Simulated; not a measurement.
# Ca4Sb4I4, PBE: a self-consistent calculation at fixed positions

Program: an electronic-structure code (development build), plane waves with its own PAW datasets. The cell is a known structure type with other elements put in, then strained and with its atoms displaced. It was generated, and needn't be a real material.

## Input

Lengths are in Å, energies in eV and positions fractional. Keys for the starting density, mixing and convergence are left out.

```yaml
crystal:
  lattice:
    - [8.458872, 0.048535, 0.02996]
    - [0.028902, 5.056949, 0.015428]
    - [0.032622, 0.028211, 9.215416]
  atoms:
    - { symbol: Ca, position: [0.031806, 0.19354, 0.673244] }
    - { symbol: Ca, position: [0.50185, 0.736229, 0.135691] }
    - { symbol: Ca, position: [0.502257, 0.194047, 0.796018] }
    - { symbol: Ca, position: [0.986674, 0.718117, 0.305032] }
    - { symbol: Sb, position: [0.303307, 0.303826, 0.458051] }
    - { symbol: Sb, position: [0.252471, 0.789, 0.908782] }
    - { symbol: Sb, position: [0.718254, 0.226978, 0.15019] }
    - { symbol: Sb, position: [0.636304, 0.76871, 0.617495] }
    - { symbol: I, position: [0.120649, 0.267887, 0.086879] }
    - { symbol: I, position: [0.379994, 0.833539, 0.582314] }
    - { symbol: I, position: [0.635892, 0.251228, 0.406159] }
    - { symbol: I, position: [0.843258, 0.738175, 0.943136] }
kpoints:
  mp_grid: { grid: [2, 4, 2], shift: [0.5, 0.0, 0.5] }
magnetization:
  spin_polarized: false
scf:
  occupations: { method: fermi_dirac }
  lower_state_search: "off"
hamiltonian:
  pseudopotentials: { kind: paw }
  xc: pbe
basis:
  ecutwfc: 420
```

## Result

- Free energy: -63253.6096 eV per cell, -5271.1341 eV per atom (its zero depends on the PAW datasets)
- Energy extrapolated to zero smearing: -63253.5075 eV per cell
- Valence electrons: 168
- k-points at the start of the run: 8
- Spin: not polarised

Electrons near each atom are the smooth valence density's integral over a sphere (radii in Å: Ca 1.40, Sb 1.40, I 1.40). The spheres may overlap, only waves up to 11 Å⁻¹ are summed, and the values aren't ionic charges.

| Atom | Electrons |
|---|---|
| Ca 1 | 8.30 |
| Ca 2 | 8.43 |
| Ca 3 | 8.49 |
| Ca 4 | 8.27 |
| Sb 5 | 13.21 |
| Sb 6 | 13.11 |
| Sb 7 | 13.32 |
| Sb 8 | 13.59 |
| I 9 | 15.09 |
| I 10 | 15.55 |
| I 11 | 15.28 |
| I 12 | 15.09 |

Long-wave Fourier components of the smooth valence density, as its integral over the cell times exp(-iG·r), in electrons:

| h k l | d, Å | Re | Im |
|---|---|---|---|
| 0 0 1 | 9.215 | -0.90 | -0.23 |
| 1 0 0 | 8.458 | -18.5 | -0.36 |
| 1 0 1 | 6.253 | 39.9 | -3.54 |
| 1 0 -1 | 6.210 | 17.2 | 11.8 |
| 0 1 0 | 5.057 | 9.47 | -0.76 |
| 0 0 2 | 4.608 | 23.5 | -13.1 |
| 0 1 1 | 4.444 | -27.7 | 22.9 |
| 0 1 -1 | 4.422 | 23.5 | -1.65 |
| 1 1 0 | 4.362 | -8.15 | -5.13 |
| 1 -1 0 | 4.319 | -6.09 | 2.24 |
| 2 0 0 | 4.229 | -9.86 | -11.1 |
| 1 0 2 | 4.058 | -2.00 | -6.71 |
| 1 0 -2 | 4.034 | -5.74 | -18.5 |
| 1 1 1 | 3.956 | 16.2 | -10.4 |

This state isn't known to be the ground state.
